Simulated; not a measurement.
# Ba8O8, r2SCAN: a self-consistent calculation at fixed positions

Program: an electronic-structure code (development build), plane waves with its own PAW datasets. The cell is a slab in vacuum. It was generated, and needn't be a real material.

## Input

Lengths are in Å, energies in eV and positions fractional. Keys for the starting density, mixing and convergence are left out.

```yaml
crystal:
  lattice:
    - [3.974998, 0.0, 0.0]
    - [2.003031, 3.425506, 0.0]
    - [0.0, 0.0, 41.84754495]
  atoms:
    - { symbol: Ba, position: [0.141395, 0.350676, 0.2467774] }
    - { symbol: Ba, position: [0.676305, 0.530107, 0.31522278] }
    - { symbol: Ba, position: [0.874269, 0.906186, 0.40124057] }
    - { symbol: Ba, position: [0.142842, 0.29493, 0.48064709] }
    - { symbol: Ba, position: [0.570393, 0.553832, 0.56474666] }
    - { symbol: Ba, position: [0.864516, 0.820837, 0.64057612] }
    - { symbol: Ba, position: [0.211883, 0.148908, 0.72103624] }
    - { symbol: Ba, position: [0.481235, 0.533044, 0.79688175] }
    - { symbol: O, position: [0.606777, 0.613645, 0.20311825] }
    - { symbol: O, position: [0.882133, 0.967337, 0.27705267] }
    - { symbol: O, position: [0.195488, 0.312767, 0.3602475] }
    - { symbol: O, position: [0.64403, 0.501278, 0.4410909] }
    - { symbol: O, position: [0.876967, 0.922056, 0.52814268] }
    - { symbol: O, position: [0.191949, 0.18714, 0.60270284] }
    - { symbol: O, position: [0.419406, 0.542215, 0.67733431] }
    - { symbol: O, position: [0.841073, 0.859282, 0.76257394] }
kpoints:
  mp_grid: { grid: [5, 5, 1], shift: [0.5, 0.0, 0.0] }
magnetization:
  spin_polarized: false
scf:
  occupations: { method: fermi_dirac }
  lower_state_search: "off"
hamiltonian:
  pseudopotentials: { kind: paw }
  xc: r2scan
efield:
  axis: 3
  dipole_correction: true
basis:
  ecutwfc: 500
```

## Result

- Free energy: -52279.9875 eV per cell, -3267.4992 eV per atom (its zero depends on the PAW datasets)
- Energy extrapolated to zero smearing: -52279.8339 eV per cell
- Valence electrons: 128
- k-points at the start of the run: 13
- Spin: not polarised

Electrons near each atom are the smooth valence density's integral over a sphere (radii in Å: Ba 1.40, O 0.95). The spheres may overlap, only waves up to 11 Å⁻¹ are summed, and the values aren't ionic charges.

| Atom | Electrons |
|---|---|
| Ba 1 | 7.44 |
| Ba 2 | 7.42 |
| Ba 3 | 7.38 |
| Ba 4 | 7.40 |
| Ba 5 | 7.41 |
| Ba 6 | 7.43 |
| Ba 7 | 7.38 |
| Ba 8 | 7.39 |
| O 9 | 5.31 |
| O 10 | 5.67 |
| O 11 | 5.56 |
| O 12 | 5.62 |
| O 13 | 5.56 |
| O 14 | 5.61 |
| O 15 | 5.59 |
| O 16 | 5.60 |

Long-wave Fourier components of the smooth valence density, as its integral over the cell times exp(-iG·r), in electrons:

| h k l | d, Å | Re | Im |
|---|---|---|---|
| 0 0 1 | 41.847 | -57.6 | 2.46 |
| 0 0 2 | 20.924 | -25.6 | 0.41 |
| 0 0 3 | 13.949 | 7.12 | 1.83 |
| 0 0 4 | 10.462 | 15.8 | -3.95 |
| 0 0 5 | 8.370 | 7.71 | -2.87 |
| 0 0 6 | 6.975 | -9.79 | 5.21 |
| 0 0 7 | 5.978 | -5.52 | 2.04 |
| 0 0 8 | 5.231 | -1.54 | -4.61 |
| 0 0 9 | 4.650 | 5.59 | -0.84 |
| 0 0 10 | 4.185 | 2.06 | 4.05 |
| 0 0 11 | 3.804 | 2.71 | -0.04 |
| 0 0 12 | 3.487 | -6.17 | -5.65 |
| 1 1 0 | 3.445 | -0.40 | -1.58 |
| 1 1 1 | 3.433 | -4.42 | 4.35 |

This state isn't known to be the ground state.
